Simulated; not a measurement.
# As2Al2N9Cs2, a composed functional: a self-consistent calculation at fixed positions

Program: an electronic-structure code (development build), plane waves with its own PAW datasets. The cell is a known structure type with other elements put in, then strained and with its atoms displaced. It was generated, and needn't be a real material.

## Input

Lengths are in Å, energies in eV and positions fractional. Keys for the starting density, mixing and convergence are left out.

```yaml
crystal:
  lattice:
    - [7.144695, 0.004988, 0.069401]
    - [-0.728125, 8.08599, -0.015657]
    - [-1.514372, -1.62846, 4.533878]
  atoms:
    - { symbol: As, position: [0.849149, 0.271502, 0.118476] }
    - { symbol: As, position: [0.153201, 0.710289, 0.874216] }
    - { symbol: Al, position: [0.717104, 0.461119, 0.674815] }
    - { symbol: Al, position: [0.286792, 0.534439, 0.348085] }
    - { symbol: "N", position: [0.789338, 0.282925, 0.44511] }
    - { symbol: "N", position: [0.202535, 0.728219, 0.579163] }
    - { symbol: "N", position: [0.771245, 0.103239, 0.876837] }
    - { symbol: "N", position: [0.229644, 0.889003, 0.121263] }
    - { symbol: "N", position: [0.759493, 0.431056, 0.042497] }
    - { symbol: "N", position: [0.234732, 0.559587, 0.947044] }
    - { symbol: "N", position: [0.915141, 0.673775, 0.787075] }
    - { symbol: "N", position: [0.094495, 0.32235, 0.193939] }
    - { symbol: "N", position: [0.49893, 0.497658, 0.510701] }
    - { symbol: Cs, position: [0.681517, 0.86511, 0.270395] }
    - { symbol: Cs, position: [0.29609, 0.147398, 0.703226] }
kpoints:
  mp_grid: { grid: [3, 3, 4], shift: [0.5, 0.5, 0.0] }
magnetization:
  spin_polarized: false
scf:
  occupations: { method: fermi_dirac }
  lower_state_search: "off"
hamiltonian:
  pseudopotentials: { kind: paw }
  xc: { exchange: { b88: 0.31, pbe: 0.69 }, correlation: lyp }
basis:
  ecutwfc: 420
```

## Result

- Free energy: -25585.6306 eV per cell, -1705.7087 eV per atom (its zero depends on the PAW datasets)
- Energy extrapolated to zero smearing: -25585.3501 eV per cell
- Valence electrons: 99
- k-points at the start of the run: 19
- Spin: not polarised

Electrons near each atom are the smooth valence density's integral over a sphere (radii in Å: As 1.40, Al 1.40, N 1.02, Cs 1.40). The spheres may overlap, only waves up to 11 Å⁻¹ are summed, and the values aren't ionic charges.

| Atom | Electrons |
|---|---|
| As 1 | 17.71 |
| As 2 | 18.38 |
| Al 3 | 4.09 |
| Al 4 | 3.82 |
| N 5 | 4.86 |
| N 6 | 4.96 |
| N 7 | 5.31 |
| N 8 | 5.06 |
| N 9 | 5.11 |
| N 10 | 5.32 |
| N 11 | 5.03 |
| N 12 | 4.96 |
| N 13 | 5.03 |
| Cs 14 | 6.70 |
| Cs 15 | 6.69 |

Long-wave Fourier components of the smooth valence density, as its integral over the cell times exp(-iG·r), in electrons:

| h k l | d, Å | Re | Im |
|---|---|---|---|
| 0 1 0 | 7.611 | -12.3 | -0.89 |
| 1 0 0 | 6.708 | 17.4 | -0.64 |
| 1 -1 0 | 5.593 | -29.6 | 1.77 |
| 0 1 -1 | 4.657 | 14.4 | 1.98 |
| 1 1 0 | 4.613 | 21.4 | 0.98 |
| 0 0 1 | 4.547 | 18.4 | 1.74 |
| 1 0 -1 | 4.532 | 0.23 | -0.49 |
| 1 1 -1 | 4.305 | 25.8 | -0.19 |
| 0 2 0 | 3.805 | -21.4 | -1.23 |
| 1 -2 0 | 3.621 | -8.68 | 2.48 |
| 1 -1 -1 | 3.581 | -33.4 | 3.05 |
| 0 2 -1 | 3.572 | -33.7 | -0.90 |
| 1 -1 1 | 3.477 | -3.02 | 1.71 |
| 0 1 1 | 3.427 | -17.0 | -2.03 |

This state isn't known to be the ground state.
